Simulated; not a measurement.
# Y2Ge2O7, a composed functional: a self-consistent calculation at fixed positions

Program: an electronic-structure code (development build), plane waves with its own PAW datasets. The cell is a known structure type with other elements put in, at an estimated volume, with no exact symmetry. It was generated, and needn't be a real material.

## Input

Lengths are in Å, energies in eV and positions fractional. Keys for the starting density, mixing and convergence are left out.

```yaml
crystal:
  lattice:
    - [3.63206761, 4.6377899, 0.12788356]
    - [3.54215227, -4.56885746, -0.02389084]
    - [0.93160821, -0.06860677, -4.41168027]
  atoms:
    - { symbol: "Y", position: [0.291143, 0.697925, 0.968554] }
    - { symbol: "Y", position: [0.702187, 0.296506, 0.012945] }
    - { symbol: Ge, position: [0.225462, 0.232766, 0.599363] }
    - { symbol: Ge, position: [0.789383, 0.782135, 0.421386] }
    - { symbol: O, position: [0.999929, 0.98546, 0.517176] }
    - { symbol: O, position: [0.361822, 0.390846, 0.296615] }
    - { symbol: O, position: [0.621621, 0.626031, 0.718652] }
    - { symbol: O, position: [0.371856, 0.094453, 0.770178] }
    - { symbol: O, position: [0.919246, 0.621865, 0.198591] }
    - { symbol: O, position: [0.610705, 0.896477, 0.215279] }
    - { symbol: O, position: [0.075925, 0.38723, 0.78962] }
kpoints:
  mp_grid: { grid: [3, 3, 4], shift: [0.0, 0.0, 0.5] }
magnetization:
  spin_polarized: false
scf:
  occupations: { method: fermi_dirac, width: 0.0295 }
  lower_state_search: "off"
hamiltonian:
  pseudopotentials: { kind: paw }
  xc: { exchange: pbe, correlation: lda }
basis:
  ecutwfc: 420
```

## Result

- Free energy: -20480.7856 eV per cell, -1861.8896 eV per atom (its zero depends on the PAW datasets)
- Energy extrapolated to zero smearing: -20480.7856 eV per cell
- Valence electrons: 92
- k-points at the start of the run: 18
- Spin: not polarised

Electrons near each atom are the smooth valence density's integral over a sphere (radii in Å: Y 1.40, Ge 1.40, O 0.95). The spheres may overlap, only waves up to 11 Å⁻¹ are summed, and the values aren't ionic charges.

| Atom | Electrons |
|---|---|
| Y 1 | 8.92 |
| Y 2 | 8.83 |
| Ge 3 | 17.06 |
| Ge 4 | 16.54 |
| O 5 | 5.99 |
| O 6 | 6.01 |
| O 7 | 5.98 |
| O 8 | 6.09 |
| O 9 | 5.87 |
| O 10 | 5.91 |
| O 11 | 5.93 |

Long-wave Fourier components of the smooth valence density, as its integral over the cell times exp(-iG·r), in electrons:

| h k l | d, Å | Re | Im |
|---|---|---|---|
| 1 0 0 | 5.662 | -0.25 | -1.04 |
| 0 1 0 | 5.523 | -3.31 | 1.28 |
| 1 -1 0 | 4.601 | 20.8 | 0.41 |
| 0 0 1 | 4.423 | -7.48 | 2.94 |
| 0 1 1 | 3.784 | 4.39 | -0.16 |
| 1 0 1 | 3.738 | 7.62 | 0.52 |
| 1 1 0 | 3.520 | -21.6 | 2.03 |
| 1 0 -1 | 3.278 | -24.4 | 0.24 |
| 1 -1 -1 | 3.244 | -34.4 | -0.91 |
| 0 1 -1 | 3.195 | -23.7 | -0.54 |
| 1 -1 1 | 3.136 | -33.6 | 1.21 |
| 1 1 1 | 3.056 | 32.7 | -2.36 |
| 2 -1 0 | 2.839 | 7.61 | -1.55 |
| 2 0 0 | 2.831 | -15.7 | 1.41 |

This state isn't known to be the ground state.
